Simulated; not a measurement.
# Cu2Sc2O4, r2SCAN: a self-consistent calculation at fixed positions

Program: an electronic-structure code (development build), plane waves with its own PAW datasets. The cell matches entry 4000157 of the Crystallography Open Database, at 0.991 times its volume per atom.

## Input

Lengths are in Å, energies in eV and positions fractional. Keys for the starting density, mixing and convergence are left out.

```yaml
crystal:
  lattice:
    - [3.20625258, 0.0, 0.0]
    - [-1.60312629, 2.77669867, 0.0]
    - [0.0, 0.0, 11.37335935]
  atoms:
    - { symbol: Cu, position: [0.3333, 0.6667, 0.25] }
    - { symbol: Cu, position: [0.6666, 0.3333, 0.75] }
    - { symbol: Sc, position: [0.0, 0.0, 0.0] }
    - { symbol: Sc, position: [0.0, 0.0, 0.5] }
    - { symbol: O, position: [0.3333, 0.6667, 0.08941] }
    - { symbol: O, position: [0.6666, 0.3333, 0.58941] }
    - { symbol: O, position: [0.3333, 0.6667, 0.41059] }
    - { symbol: O, position: [0.6667, 0.3334, 0.91059] }
kpoints:
  mp_grid: { grid: [6, 6, 2], shift: [0.0, 0.0, 0.0] }
magnetization:
  spin_polarized: false
scf:
  occupations: { method: fermi_dirac, width: 0.0188 }
hamiltonian:
  pseudopotentials: { kind: paw }
  xc: r2scan
basis:
  ecutwfc: 500
```

## Result

- Free energy: -19828.3609 eV per cell, -2478.5451 eV per atom (its zero depends on the PAW datasets)
- Energy extrapolated to zero smearing: -19828.3609 eV per cell
- Valence electrons: 84
- k-points at the start of the run: 40
- Spin: not polarised

Electrons near each atom are the smooth valence density's integral over a sphere (radii in Å: Cu 1.40, Sc 1.40, O 0.95). The spheres may overlap, only waves up to 11 Å⁻¹ are summed, and the values aren't ionic charges.

| Atom | Electrons |
|---|---|
| Cu 1 | 19.02 |
| Cu 2 | 19.02 |
| Sc 3 | 9.97 |
| Sc 4 | 9.97 |
| O 5 | 5.82 |
| O 6 | 5.82 |
| O 7 | 5.82 |
| O 8 | 5.82 |

Long-wave Fourier components of the smooth valence density, as its integral over the cell times exp(-iG·r), in electrons:

| h k l | d, Å | Re | Im |
|---|---|---|---|
| 0 0 2 | 5.687 | -7.12 | 0.00 |
| 0 0 4 | 2.843 | 29.7 | 0.00 |
| 0 1 0 | 2.777 | -10.9 | 0.00 |
| 1 0 0 | 2.777 | -10.9 | -0.01 |
| 1 -1 0 | 2.777 | -10.9 | -0.01 |
| 0 1 1 | 2.697 | 31.7 | 0.00 |
| 0 1 -1 | 2.697 | -31.7 | 0.00 |
| 1 0 1 | 2.697 | -31.7 | -0.01 |
| 1 0 -1 | 2.697 | 31.7 | 0.01 |
| 1 -1 1 | 2.697 | 31.7 | 0.01 |
| 1 -1 -1 | 2.697 | -31.7 | -0.01 |
| 0 1 2 | 2.495 | 20.4 | 0.00 |
| 0 1 -2 | 2.495 | 20.4 | 0.00 |
| 1 0 2 | 2.495 | 20.4 | 0.01 |

This state isn't known to be the ground state.
